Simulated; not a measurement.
# Zr2Zn4, a composed functional: a self-consistent calculation at fixed positions

Program: an electronic-structure code (development build), plane waves with its own PAW datasets. The cell is a known structure type with other elements put in, at an estimated volume, with no exact symmetry. It was generated, and needn't be a real material.

## Input

Lengths are in Å, energies in eV and positions fractional. Keys for the starting density, mixing and convergence are left out.

```yaml
crystal:
  lattice:
    - [-0.06856805, 3.7273154, 3.64919376]
    - [3.77367365, -0.04897039, 3.62959712]
    - [3.71799441, 3.65204053, 0.00670784]
  atoms:
    - { symbol: Zr, position: [0.055557, 0.001597, 0.980362] }
    - { symbol: Zr, position: [0.314164, 0.132483, 0.244058] }
    - { symbol: Zn, position: [0.590802, 0.594602, 0.688564] }
    - { symbol: Zn, position: [0.185155, 0.609642, 0.565076] }
    - { symbol: Zn, position: [0.597486, 0.588286, 0.221576] }
    - { symbol: Zn, position: [0.617762, 0.145916, 0.640219] }
kpoints:
  mp_grid: { grid: [4, 4, 4], shift: [0.0, 0.0, 0.0] }
magnetization:
  spin_polarized: false
scf:
  occupations: { method: methfessel_paxton, width: 0.1646 }
  lower_state_search: "off"
hamiltonian:
  pseudopotentials: { kind: paw }
  xc: { exchange: b88, correlation: pbe }
basis:
  ecutwfc: 420
```

## Result

- Free energy: -21707.5376 eV per cell, -3617.9229 eV per atom (its zero depends on the PAW datasets)
- Energy extrapolated to zero smearing: -21707.5348 eV per cell
- Valence electrons: 72
- k-points at the start of the run: 36
- Spin: not polarised

Electrons near each atom are the smooth valence density's integral over a sphere (radii in Å: Zr 1.40, Zn 1.40). The spheres may overlap, only waves up to 11 Å⁻¹ are summed, and the values aren't ionic charges.

| Atom | Electrons |
|---|---|
| Zr 1 | 10.04 |
| Zr 2 | 10.21 |
| Zn 3 | 11.52 |
| Zn 4 | 11.89 |
| Zn 5 | 11.95 |
| Zn 6 | 11.64 |

Long-wave Fourier components of the smooth valence density, as the integral over the cell of the density times exp(-iG·r), in electrons:

| h k l | d, Å | Re | Im |
|---|---|---|---|
| 1 0 0 | 4.344 | -15.5 | -1.85 |
| 0 1 0 | 4.313 | -4.39 | 3.03 |
| 1 1 1 | 4.241 | -10.8 | -5.95 |
| 0 0 1 | 4.230 | -8.90 | 3.81 |
| 0 1 1 | 3.779 | 10.1 | -4.12 |
| 1 0 1 | 3.713 | 2.01 | 0.31 |
| 1 1 0 | 3.636 | 10.7 | -3.88 |
| 1 -1 0 | 2.693 | 7.85 | -4.49 |
| 1 0 -1 | 2.624 | 11.8 | 1.06 |
| 1 2 1 | 2.616 | 7.26 | 5.72 |
| 2 1 1 | 2.607 | 9.33 | -3.67 |
| 1 1 2 | 2.605 | 11.2 | 11.4 |
| 0 1 -1 | 2.588 | 9.45 | -0.83 |
| 1 -1 -1 | 2.291 | 17.0 | 5.67 |

This state isn't known to be the ground state.
